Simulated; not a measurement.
# MnGeIr, r2SCAN: a self-consistent calculation at fixed positions

Program: an electronic-structure code (development build), plane waves with its own PAW datasets. The cell is a known structure type with other elements put in, then strained and with its atoms displaced. It was generated, and needn't be a real material.

## Input

Lengths are in Å, energies in eV and positions fractional. Keys for the starting density, mixing and convergence are left out.

```yaml
crystal:
  lattice:
    - [-0.02683, 2.872768, 2.884042]
    - [2.984776, -0.089726, 2.946938]
    - [2.949986, 2.900875, -0.054937]
  atoms:
    - { symbol: Mn, position: [0.966638, 0.025391, 0.008185] }
    - { symbol: Ge, position: [0.237451, 0.261957, 0.254852] }
    - { symbol: Ir, position: [0.491841, 0.490655, 0.512512] }
kpoints:
  mp_grid: { grid: [5, 5, 5], shift: [0.5, 0.5, 0.5] }
magnetization:
  spin_polarized: false
scf:
  occupations: { method: fermi_dirac }
  lower_state_search: "off"
hamiltonian:
  pseudopotentials: { kind: paw }
  xc: r2scan
basis:
  ecutwfc: 500
```

## Result

- Free energy: -20153.7252 eV per cell, -6717.9084 eV per atom (its zero depends on the PAW datasets)
- Energy extrapolated to zero smearing: -20153.6161 eV per cell
- Valence electrons: 46
- k-points at the start of the run: 63
- Spin: not polarised

Electrons near each atom are the smooth valence density's integral over a sphere (radii in Å: Mn 1.40, Ge 1.40, Ir 1.40). The spheres may overlap, only waves up to 11 Å⁻¹ are summed, and the values aren't ionic charges.

| Atom | Electrons |
|---|---|
| Mn 1 | 14.40 |
| Ge 2 | 13.44 |
| Ir 3 | 15.98 |

Long-wave Fourier components of the smooth valence density, as its integral over the cell times exp(-iG·r), in electrons:

| h k l | d, Å | Re | Im |
|---|---|---|---|
| 0 1 0 | 3.481 | -0.96 | -12.9 |
| 0 0 1 | 3.427 | -0.31 | -10.0 |
| 1 0 0 | 3.382 | 0.59 | -8.47 |
| 1 1 1 | 3.341 | 0.33 | 9.82 |
| 0 1 1 | 2.980 | 10.4 | -1.34 |
| 1 1 0 | 2.941 | 10.3 | 1.56 |
| 1 0 1 | 2.929 | 10.2 | 0.89 |
| 0 1 -1 | 2.118 | 21.8 | -0.34 |
| 1 -1 0 | 2.111 | 21.1 | 3.97 |
| 1 2 1 | 2.096 | 21.4 | -1.47 |
| 1 0 -1 | 2.091 | 21.1 | 3.64 |
| 1 1 2 | 2.068 | 21.2 | -1.12 |
| 2 1 1 | 2.035 | 20.6 | 2.44 |
| 0 2 1 | 1.810 | 2.81 | 3.87 |

This state isn't known to be the ground state.
